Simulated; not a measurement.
# Cu4Sn5Sm2MgCNi3, LDA: a self-consistent calculation at fixed positions

Program: an electronic-structure code (development build), plane waves with its own PAW datasets. The cell is a stack of two films. It was generated, and needn't be a real material.

## Input

Lengths are in Å, energies in eV and positions fractional. Keys for the starting density, mixing and convergence are left out.

```yaml
crystal:
  lattice:
    - [4.152751, 0.046013, 0.049571]
    - [-0.054823, -5.072524, -0.076204]
    - [0.181561, 0.234256, 14.271673]
  atoms:
    - { symbol: Cu, position: [0.72305, 0.339012, 0.460362] }
    - { symbol: Sn, position: [0.245009, 0.867633, 0.138973] }
    - { symbol: Cu, position: [0.767874, 0.358167, 0.315593] }
    - { symbol: Sm, position: [0.725711, 0.357473, 0.077769] }
    - { symbol: Sm, position: [0.227358, 0.864102, 0.383654] }
    - { symbol: Sn, position: [0.223254, 0.356255, 0.723848] }
    - { symbol: Sn, position: [0.745792, 0.885461, 0.729131] }
    - { symbol: Sn, position: [0.229861, 0.348632, 0.554381] }
    - { symbol: Sn, position: [0.792111, 0.87047, 0.555519] }
    - { symbol: Cu, position: [0.749886, 0.87813, 0.220475] }
    - { symbol: Cu, position: [0.252607, 0.413758, 0.235953] }
    - { symbol: Mg, position: [0.580409, 0.334034, 0.853035] }
    - { symbol: C, position: [0.077595, 0.824641, 0.86007] }
    - { symbol: Ni, position: [0.09615, 0.07333, 0.960382] }
    - { symbol: Ni, position: [0.032654, 0.600165, 0.948681] }
    - { symbol: Ni, position: [0.570824, 0.898481, 0.860424] }
kpoints:
  mp_grid: { grid: [4, 4, 2], shift: [0.0, 0.0, 0.0] }
magnetization:
  spin_polarized: false
scf:
  occupations: { method: fermi_dirac }
  lower_state_search: "off"
hamiltonian:
  pseudopotentials: { kind: paw }
  xc: lda
basis:
  ecutwfc: 420
```

## Result

- Free energy: -91167.4908 eV per cell, -5697.9682 eV per atom (its zero depends on the PAW datasets)
- Energy extrapolated to zero smearing: -91166.5879 eV per cell
- Valence electrons: 246
- k-points at the start of the run: 20
- Spin: not polarised

Electrons near each atom are the smooth valence density's integral over a sphere (radii in Å: Cu 1.40, Sn 1.40, Sm 1.40, Mg 1.40, C 1.06, Ni 1.38). The spheres may overlap, only waves up to 11 Å⁻¹ are summed, and the values aren't ionic charges.

| Atom | Electrons |
|---|---|
| Cu 1 | 18.94 |
| Sn 2 | 12.46 |
| Cu 3 | 18.76 |
| Sm 4 | 13.80 |
| Sm 5 | 13.66 |
| Sn 6 | 12.53 |
| Sn 7 | 12.92 |
| Sn 8 | 12.59 |
| Sn 9 | 12.45 |
| Cu 10 | 18.68 |
| Cu 11 | 18.52 |
| Mg 12 | 9.37 |
| C 13 | 3.86 |
| Ni 14 | 17.87 |
| Ni 15 | 18.07 |
| Ni 16 | 18.43 |

Long-wave Fourier components of the smooth valence density, as its integral over the cell times exp(-iG·r), in electrons:

| h k l | d, Å | Re | Im |
|---|---|---|---|
| 0 0 1 | 14.264 | 14.5 | -16.4 |
| 0 0 2 | 7.132 | -6.05 | 26.6 |
| 0 1 0 | 5.070 | 0.04 | -11.9 |
| 0 1 -1 | 4.824 | 21.5 | 1.65 |
| 0 0 3 | 4.755 | -16.7 | 32.9 |
| 0 1 1 | 4.731 | 5.10 | 33.5 |
| 0 1 -2 | 4.194 | -4.14 | -10.6 |
| 1 0 0 | 4.151 | 13.8 | 19.2 |
| 0 1 2 | 4.073 | 0.22 | -9.06 |
| 1 0 1 | 4.012 | 15.1 | -19.2 |
| 1 0 -1 | 3.960 | 5.89 | -9.44 |
| 1 0 2 | 3.626 | 13.4 | -5.25 |
| 0 0 4 | 3.566 | 19.4 | 17.7 |
| 1 0 -2 | 3.550 | 33.8 | 0.73 |

This state isn't known to be the ground state.
